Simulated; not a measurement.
# Si2Pr, a composed functional: a self-consistent calculation at fixed positions

Program: an electronic-structure code (development build), plane waves with its own PAW datasets. The cell is a known structure type with other elements put in, at an estimated volume. It was generated, and needn't be a real material.

## Input

Lengths are in Å, energies in eV and positions fractional. Keys for the starting density, mixing and convergence are left out.

```yaml
crystal:
  lattice:
    - [1.943319, 3.365922, 0.0]
    - [-1.943319, 3.365922, 0.0]
    - [0.0, 0.0, 4.471311]
  atoms:
    - { symbol: Si, position: [0.3333, 0.3334, 0.5] }
    - { symbol: Si, position: [0.6666, 0.6667, 0.5] }
    - { symbol: Pr, position: [0.0, 0.0, 0.0] }
kpoints:
  mp_grid: { grid: [5, 5, 4], shift: [0.0, 0.0, 0.0] }
magnetization:
  spin_polarized: false
scf:
  occupations: { method: fermi_dirac, width: 0.0381 }
  lower_state_search: "off"
hamiltonian:
  pseudopotentials: { kind: paw }
  xc: { exchange: { b88: 0.89, slater: 0.11 }, correlation: pbesol }
basis:
  ecutwfc: 420
```

## Result

- Free energy: -8214.4692 eV per cell, -2738.1564 eV per atom (its zero depends on the PAW datasets)
- Energy extrapolated to zero smearing: -8214.4369 eV per cell
- Valence electrons: 21
- k-points at the start of the run: 27
- Spin: not polarised

Electrons near each atom are the smooth valence density's integral over a sphere (radii in Å: Si 1.40, Pr 1.40). The spheres may overlap, only waves up to 11 Å⁻¹ are summed, and the values aren't ionic charges.

| Atom | Electrons |
|---|---|
| Si 1 | 3.82 |
| Si 2 | 3.82 |
| Pr 3 | 10.49 |

Long-wave Fourier components of the smooth valence density, as the integral over the cell of the density times exp(-iG·r), in electrons:

| h k l | d, Å | Re | Im |
|---|---|---|---|
| 0 0 1 | 4.471 | 4.02 | 0.00 |
| 0 1 0 | 3.366 | 5.01 | 0.00 |
| 1 0 0 | 3.366 | 5.01 | 0.00 |
| 1 1 0 | 3.366 | 5.01 | 0.00 |
| 0 1 1 | 2.689 | 5.44 | 0.00 |
| 0 1 -1 | 2.689 | 5.44 | 0.00 |
| 1 0 1 | 2.689 | 5.44 | 0.00 |
| 1 0 -1 | 2.689 | 5.44 | 0.00 |
| 1 1 1 | 2.689 | 5.44 | 0.00 |
| 1 1 -1 | 2.689 | 5.44 | 0.00 |
| 0 0 2 | 2.236 | 3.70 | 0.00 |
| 1 -1 0 | 1.943 | 2.16 | 0.00 |
| 1 2 0 | 1.943 | 2.16 | 0.00 |
| 2 1 0 | 1.943 | 2.16 | 0.00 |

This state isn't known to be the ground state. Spin polarisation was switched off, and a magnetic state may lie much lower.
